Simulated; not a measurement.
# Ga8Sb8F6NbTl2Na, a composed functional: a self-consistent calculation at fixed positions

Program: an electronic-structure code (development build), plane waves with its own PAW datasets. The cell is a stack of two films. It was generated, and needn't be a real material.

## Input

Lengths are in Å, energies in eV and positions fractional. Keys for the starting density, mixing and convergence are left out.

```yaml
crystal:
  lattice:
    - [5.759547, 0.006906, -0.009773]
    - [0.038541, 5.741418, 0.001133]
    - [-0.028871, 0.003506, 16.927781]
  atoms:
    - { symbol: Ga, position: [0.330672, 0.129715, 0.090008] }
    - { symbol: Ga, position: [0.357758, 0.154354, 0.444237] }
    - { symbol: Ga, position: [0.840491, 0.637507, 0.086853] }
    - { symbol: Ga, position: [0.847456, 0.665624, 0.440921] }
    - { symbol: Ga, position: [0.330949, 0.640979, 0.26307] }
    - { symbol: Ga, position: [0.351571, 0.660226, 0.623628] }
    - { symbol: Ga, position: [0.854201, 0.152539, 0.268448] }
    - { symbol: Ga, position: [0.852851, 0.154924, 0.617921] }
    - { symbol: Sb, position: [0.840831, 0.643047, 0.264324] }
    - { symbol: Sb, position: [0.864376, 0.656729, 0.622262] }
    - { symbol: Sb, position: [0.3412, 0.14705, 0.262658] }
    - { symbol: Sb, position: [0.352141, 0.152345, 0.624052] }
    - { symbol: Sb, position: [0.844835, 0.148313, 0.09006] }
    - { symbol: Sb, position: [0.855636, 0.159697, 0.444948] }
    - { symbol: Sb, position: [0.350247, 0.640319, 0.086948] }
    - { symbol: Sb, position: [0.348419, 0.659918, 0.445051] }
    - { symbol: F, position: [0.120078, 0.954256, 0.90906] }
    - { symbol: F, position: [0.621631, 0.462462, 0.890299] }
    - { symbol: Nb, position: [0.620958, 0.447664, 0.784715] }
    - { symbol: Tl, position: [0.614261, 0.951275, 0.903938] }
    - { symbol: Tl, position: [0.131644, 0.458368, 0.898287] }
    - { symbol: F, position: [0.850714, 0.67062, 0.785688] }
    - { symbol: F, position: [0.835981, 0.237152, 0.782464] }
    - { symbol: F, position: [0.394972, 0.231191, 0.784255] }
    - { symbol: F, position: [0.400489, 0.681533, 0.782745] }
    - { symbol: Na, position: [0.119832, 0.952121, 0.783847] }
kpoints:
  mp_grid: { grid: [3, 3, 1], shift: [0.5, 0.5, 0.0] }
magnetization:
  spin_polarized: false
scf:
  occupations: { method: fermi_dirac }
  lower_state_search: "off"
hamiltonian:
  pseudopotentials: { kind: paw }
  xc:
    exchange: { pbe: { weight: 1.0, kappa: 1.219, mu: 0.2062 } }
    correlation: pbesol
basis:
  ecutwfc: 420
```

## Result

- Free energy: -115991.2853 eV per cell, -4461.2033 eV per atom (its zero depends on the PAW datasets)
- Energy extrapolated to zero smearing: -115991.0442 eV per cell
- Valence electrons: 314
- k-points at the start of the run: 5
- Spin: not polarised

Electrons near each atom are the smooth valence density's integral over a sphere (radii in Å: Ga 1.40, Sb 1.40, F 0.96, Nb 1.40, Tl 1.40, Na 1.40). The spheres may overlap, only waves up to 11 Å⁻¹ are summed, and the values aren't ionic charges.

| Atom | Electrons |
|---|---|
| Ga 1 | 11.84 |
| Ga 2 | 11.84 |
| Ga 3 | 11.83 |
| Ga 4 | 11.86 |
| Ga 5 | 11.86 |
| Ga 6 | 11.86 |
| Ga 7 | 11.86 |
| Ga 8 | 11.86 |
| Sb 9 | 13.06 |
| Sb 10 | 13.07 |
| Sb 11 | 13.06 |
| Sb 12 | 13.07 |
| Sb 13 | 13.05 |
| Sb 14 | 13.04 |
| Sb 15 | 13.04 |
| Sb 16 | 13.05 |
| F 17 | 6.66 |
| F 18 | 6.82 |
| Nb 19 | 13.47 |
| Tl 20 | 11.18 |
| Tl 21 | 11.19 |
| F 22 | 6.82 |
| F 23 | 6.89 |
| F 24 | 6.84 |
| F 25 | 6.82 |
| Na 26 | 8.51 |

Long-wave Fourier components of the smooth valence density, as its integral over the cell times exp(-iG·r), in electrons:

| h k l | d, Å | Re | Im |
|---|---|---|---|
| 0 0 1 | 16.928 | -7.26 | 6.40 |
| 0 0 2 | 8.464 | -17.7 | -0.89 |
| 1 0 0 | 5.759 | -3.23 | 2.21 |
| 0 1 0 | 5.741 | -6.46 | -1.27 |
| 0 0 3 | 5.643 | -19.7 | -10.8 |
| 1 0 -1 | 5.458 | 1.99 | 6.33 |
| 1 0 1 | 5.447 | -6.32 | -6.69 |
| 0 1 1 | 5.438 | -1.50 | -6.02 |
| 0 1 -1 | 5.436 | -3.17 | 6.83 |
| 1 0 -2 | 4.769 | 6.64 | -0.44 |
| 1 0 2 | 4.754 | 0.72 | -5.59 |
| 0 1 2 | 4.752 | 9.04 | -0.12 |
| 0 1 -2 | 4.750 | 8.58 | 7.12 |
| 0 0 4 | 4.232 | -19.6 | -23.1 |

This state isn't known to be the ground state.
